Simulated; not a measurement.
# Cs4O8Pb2As2, PBE: a self-consistent calculation at fixed positions

Program: an electronic-structure code (development build), plane waves with its own PAW datasets. The cell is a known structure type with other elements put in, then strained and with its atoms displaced. It was generated, and needn't be a real material.

## Input

Lengths are in Å, energies in eV and positions fractional. Keys for the starting density, mixing and convergence are left out.

```yaml
crystal:
  lattice:
    - [8.532806, -0.047635, 0.032791]
    - [-0.035443, 6.265153, 0.019054]
    - [-0.191775, 0.019935, 6.165211]
  atoms:
    - { symbol: Cs, position: [0.504388, 0.752105, 0.282856] }
    - { symbol: Cs, position: [0.498585, 0.252324, 0.692435] }
    - { symbol: O, position: [0.169734, 0.754558, 0.033444] }
    - { symbol: O, position: [0.832709, 0.253456, 0.959438] }
    - { symbol: Cs, position: [0.191497, 0.255664, 0.167018] }
    - { symbol: Cs, position: [0.807833, 0.745403, 0.821614] }
    - { symbol: Pb, position: [0.013198, 0.757881, 0.346373] }
    - { symbol: Pb, position: [0.983944, 0.256008, 0.661018] }
    - { symbol: O, position: [0.165853, 0.5358, 0.64911] }
    - { symbol: O, position: [0.832412, 0.033485, 0.347439] }
    - { symbol: O, position: [0.819434, 0.485119, 0.340073] }
    - { symbol: O, position: [0.170705, 0.972799, 0.643547] }
    - { symbol: O, position: [0.437983, 0.736686, 0.795259] }
    - { symbol: O, position: [0.556735, 0.245886, 0.191328] }
    - { symbol: As, position: [0.241012, 0.753441, 0.783881] }
    - { symbol: As, position: [0.751608, 0.233355, 0.22542] }
kpoints:
  mp_grid: { grid: [2, 3, 3], shift: [0.0, 0.0, 0.5] }
magnetization:
  spin_polarized: false
scf:
  occupations: { method: fermi_dirac }
  lower_state_search: "off"
hamiltonian:
  pseudopotentials: { kind: paw }
  xc: pbe
basis:
  ecutwfc: 420
```

## Result

- Free energy: -60746.4118 eV per cell, -3796.6507 eV per atom (its zero depends on the PAW datasets)
- Energy extrapolated to zero smearing: -60746.3200 eV per cell
- Valence electrons: 142
- k-points at the start of the run: 10
- Spin: not polarised

Electrons near each atom are the smooth valence density's integral over a sphere (radii in Å: Cs 1.40, O 0.95, Pb 1.40, As 1.40). The spheres may overlap, only waves up to 11 Å⁻¹ are summed, and the values aren't ionic charges.

| Atom | Electrons |
|---|---|
| Cs 1 | 6.71 |
| Cs 2 | 6.71 |
| O 3 | 5.79 |
| O 4 | 5.69 |
| Cs 5 | 6.72 |
| Cs 6 | 6.72 |
| Pb 7 | 12.00 |
| Pb 8 | 12.01 |
| O 9 | 5.76 |
| O 10 | 5.86 |
| O 11 | 5.66 |
| O 12 | 5.73 |
| O 13 | 5.74 |
| O 14 | 5.75 |
| As 15 | 16.81 |
| As 16 | 16.61 |

Long-wave Fourier components of the smooth valence density, as its integral over the cell times exp(-iG·r), in electrons:

| h k l | d, Å | Re | Im |
|---|---|---|---|
| 1 0 0 | 8.529 | 22.3 | 0.40 |
| 0 1 0 | 6.265 | 0.97 | 0.54 |
| 0 0 1 | 6.166 | -4.02 | 0.07 |
| 1 -1 0 | 5.076 | -32.3 | -0.37 |
| 1 0 -1 | 5.063 | -41.5 | -2.00 |
| 1 1 0 | 5.023 | 33.4 | 1.31 |
| 1 0 1 | 4.934 | 20.2 | 0.57 |
| 0 1 1 | 4.408 | -16.7 | -2.26 |
| 0 1 -1 | 4.381 | 16.0 | 2.25 |
| 2 0 0 | 4.265 | -10.6 | -1.04 |
| 1 -1 -1 | 3.960 | 3.25 | 2.18 |
| 1 1 -1 | 3.916 | -6.21 | -0.90 |
| 1 -1 1 | 3.879 | -18.7 | 0.02 |
| 1 1 1 | 3.873 | 20.4 | -0.35 |

This state isn't known to be the ground state.
